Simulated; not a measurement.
# NbO3K, PBE: a self-consistent calculation at fixed positions

Program: an electronic-structure code (development build), plane waves with its own PAW datasets. The cell is strained, with displaced atoms. It was generated, and needn't be a real material.

## Input

Lengths are in Å, energies in eV and positions fractional. Keys for the starting density, mixing and convergence are left out.

```yaml
crystal:
  lattice:
    - [3.986695, -0.05599, -0.083202]
    - [-0.05599, 3.973219, 0.031875]
    - [-0.084597, 0.032409, 4.057704]
  atoms:
    - { symbol: Nb, position: [0.489527, 0.512885, 0.497602] }
    - { symbol: O, position: [0.529732, 0.473405, 0.054634] }
    - { symbol: K, position: [0.994652, 0.002452, 0.026761] }
    - { symbol: O, position: [0.48813, 0.007251, 0.54326] }
    - { symbol: O, position: [0.011053, 0.495783, 0.533406] }
kpoints:
  mp_grid: { grid: [5, 5, 5], shift: [0.5, 0.5, 0.0] }
magnetization:
  spin_polarized: false
scf:
  occupations: { method: fermi_dirac }
  lower_state_search: "off"
hamiltonian:
  pseudopotentials: { kind: paw }
  xc: pbe
basis:
  ecutwfc: 420
```

## Result

- Free energy: -7797.3649 eV per cell, -1559.4730 eV per atom (its zero depends on the PAW datasets)
- Energy extrapolated to zero smearing: -7797.3649 eV per cell
- Valence electrons: 40
- k-points at the start of the run: 63
- Spin: not polarised

Electrons near each atom are the smooth valence density's integral over a sphere (radii in Å: Nb 1.40, O 0.95, K 1.40). The spheres may overlap, only waves up to 11 Å⁻¹ are summed, and the values aren't ionic charges.

| Atom | Electrons |
|---|---|
| Nb 1 | 12.14 |
| O 2 | 5.77 |
| K 3 | 7.94 |
| O 4 | 5.76 |
| O 5 | 5.76 |

Long-wave Fourier components of the smooth valence density, as the integral over the cell of the density times exp(-iG·r), in electrons:

| h k l | d, Å | Re | Im |
|---|---|---|---|
| 0 0 1 | 4.055 | -7.56 | -0.49 |
| 1 0 0 | 3.983 | -7.25 | -0.15 |
| 0 1 0 | 3.972 | -7.24 | -0.65 |
| 1 0 -1 | 2.902 | 6.58 | 1.47 |
| 0 1 1 | 2.859 | 6.84 | 0.09 |
| 1 -1 0 | 2.852 | 6.39 | -0.43 |
| 0 1 -1 | 2.816 | 7.08 | -2.00 |
| 1 0 1 | 2.784 | 7.15 | 2.44 |
| 1 1 0 | 2.774 | 6.46 | -0.02 |
| 1 -1 -1 | 2.378 | 9.81 | 2.03 |
| 1 1 -1 | 2.309 | 9.37 | 3.69 |
| 1 -1 1 | 2.290 | 8.73 | -5.19 |
| 1 1 1 | 2.270 | 9.16 | -3.60 |
| 0 0 2 | 2.027 | 14.6 | -5.76 |

This state isn't known to be the ground state.
